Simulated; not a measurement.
# Pd3Cm, PBE: a self-consistent calculation at fixed positions

Program: an electronic-structure code (development build), plane waves with its own PAW datasets. The cell is strained, with displaced atoms. It was generated, and needn't be a real material.

## Input

Lengths are in Å, energies in eV and positions fractional. Keys for the starting density, mixing and convergence are left out.

```yaml
crystal:
  lattice:
    - [4.140732, 0.085394, -0.027397]
    - [0.085394, 4.118483, 0.037815]
    - [-0.027397, 0.037815, 3.956637]
  atoms:
    - { symbol: Pd, position: [0.959568, 0.486533, 0.515779] }
    - { symbol: Pd, position: [0.463235, 0.0315, 0.557111] }
    - { symbol: Pd, position: [0.475827, 0.491333, 0.92054] }
    - { symbol: Cm, position: [0.013419, 0.978485, 0.02403] }
kpoints:
  mp_grid: { grid: [4, 5, 5], shift: [0.5, 0.5, 0.5] }
magnetization:
  spin_polarized: false
scf:
  occupations: { method: fermi_dirac }
  lower_state_search: "off"
hamiltonian:
  pseudopotentials: { kind: paw }
  xc: pbe
basis:
  ecutwfc: 420
```

## Result

- Free energy: -37110.0797 eV per cell, -9277.5199 eV per atom (its zero depends on the PAW datasets)
- Energy extrapolated to zero smearing: -37109.7181 eV per cell
- Valence electrons: 72
- k-points at the start of the run: 50
- Spin: not polarised

Electrons near each atom are the smooth valence density's integral over a sphere (radii in Å: Pd 1.40, Cm 1.40). The spheres may overlap, only waves up to 11 Å⁻¹ are summed, and the values aren't ionic charges.

| Atom | Electrons |
|---|---|
| Pd 1 | 17.45 |
| Pd 2 | 17.55 |
| Pd 3 | 17.55 |
| Cm 4 | 15.72 |

Long-wave Fourier components of the smooth valence density, as its integral over the cell times exp(-iG·r), in electrons:

| h k l | d, Å | Re | Im |
|---|---|---|---|
| 1 0 0 | 4.138 | -1.59 | -2.91 |
| 0 1 0 | 4.115 | -1.98 | -3.05 |
| 0 0 1 | 3.956 | -2.58 | 11.1 |
| 1 1 0 | 2.980 | -1.62 | -1.39 |
| 1 0 -1 | 2.880 | -2.64 | 6.80 |
| 0 1 1 | 2.880 | 1.31 | -0.25 |
| 1 -1 0 | 2.859 | -1.16 | -7.44 |
| 1 0 1 | 2.839 | 0.00 | -12.0 |
| 0 1 -1 | 2.825 | -1.39 | 7.52 |
| 1 1 1 | 2.385 | 32.2 | 4.54 |
| 1 1 -1 | 2.376 | 32.9 | 6.27 |
| 1 -1 -1 | 2.343 | 30.6 | 4.86 |
| 1 -1 1 | 2.292 | 31.4 | 3.76 |
| 2 0 0 | 2.069 | 26.8 | 8.63 |

This state isn't known to be the ground state.
